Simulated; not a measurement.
# O6Pb2Ti2, r2SCAN: a self-consistent calculation at fixed positions

Program: an electronic-structure code (development build), plane waves with its own PAW datasets. The cell matches entry 1521255 of the Crystallography Open Database, at 1.016 times its volume per atom.

## Input

Lengths are in Å, energies in eV and positions fractional. Keys for the starting density, mixing and convergence are left out.

```yaml
crystal:
  lattice:
    - [7.84887265, 0.0, 0.0]
    - [0.0, 3.92443632, 0.0]
    - [0.0, 0.0, 4.15655096]
  atoms:
    - { symbol: O, position: [0.25, 0.0, 0.613] }
    - { symbol: O, position: [0.75, 0.0, 0.613] }
    - { symbol: O, position: [0.0, 0.5, 0.613] }
    - { symbol: O, position: [0.5, 0.5, 0.613] }
    - { symbol: O, position: [0.25, 0.5, 0.1339] }
    - { symbol: O, position: [0.75, 0.5, 0.1339] }
    - { symbol: Pb, position: [0.0, 0.0, 0.0] }
    - { symbol: Pb, position: [0.5, 0.0, 0.0] }
    - { symbol: Ti, position: [0.25, 0.5, 0.5281] }
    - { symbol: Ti, position: [0.75, 0.5, 0.5281] }
kpoints:
  mp_grid: { grid: [3, 5, 4], shift: [0.0, 0.5, 0.0] }
magnetization:
  spin_polarized: true
scf:
  occupations: { method: cold, width: 0.0563 }
hamiltonian:
  pseudopotentials: { kind: paw }
  xc: r2scan
basis:
  ecutwfc: 500
```

## Result

- Free energy: -32271.3466 eV per cell, -3227.1347 eV per atom (its zero depends on the PAW datasets)
- Energy extrapolated to zero smearing: -32271.3466 eV per cell
- Valence electrons: 88
- k-points at the start of the run: 18
- Spin: collinear, with every site's spin moment under 0.01 μB

Electrons near each atom are the smooth valence density's integral over a sphere (radii in Å: O 0.95, Pb 1.40, Ti 1.40). The spheres may overlap, only waves up to 11 Å⁻¹ are summed, and the values aren't ionic charges.

| Atom | Electrons |
|---|---|
| O 1 | 5.74 |
| O 2 | 5.74 |
| O 3 | 5.74 |
| O 4 | 5.74 |
| O 5 | 5.83 |
| O 6 | 5.83 |
| Pb 7 | 11.81 |
| Pb 8 | 11.81 |
| Ti 9 | 12.40 |
| Ti 10 | 12.40 |

Long-wave Fourier components of the smooth valence density, as its integral over the cell times exp(-iG·r), in electrons:

| h k l | d, Å | Re | Im |
|---|---|---|---|
| 0 0 1 | 4.157 | -7.03 | 8.85 |
| 2 0 0 | 3.924 | -8.67 | 0.00 |
| 0 1 0 | 3.924 | -8.67 | 0.00 |
| 2 0 1 | 2.853 | 21.9 | 4.08 |
| 2 0 -1 | 2.853 | 21.9 | -4.08 |
| 0 1 1 | 2.853 | 21.9 | 4.08 |
| 0 1 -1 | 2.853 | 21.9 | -4.08 |
| 2 1 0 | 2.775 | 18.5 | 0.00 |
| 2 -1 0 | 2.775 | 18.5 | 0.00 |
| 2 1 1 | 2.308 | 15.6 | -13.1 |
| 2 1 -1 | 2.308 | 15.6 | 13.1 |
| 2 -1 1 | 2.308 | 15.6 | -13.1 |
| 2 -1 -1 | 2.308 | 15.6 | 13.1 |
| 0 0 2 | 2.078 | 19.7 | -22.6 |

This state isn't known to be the ground state.
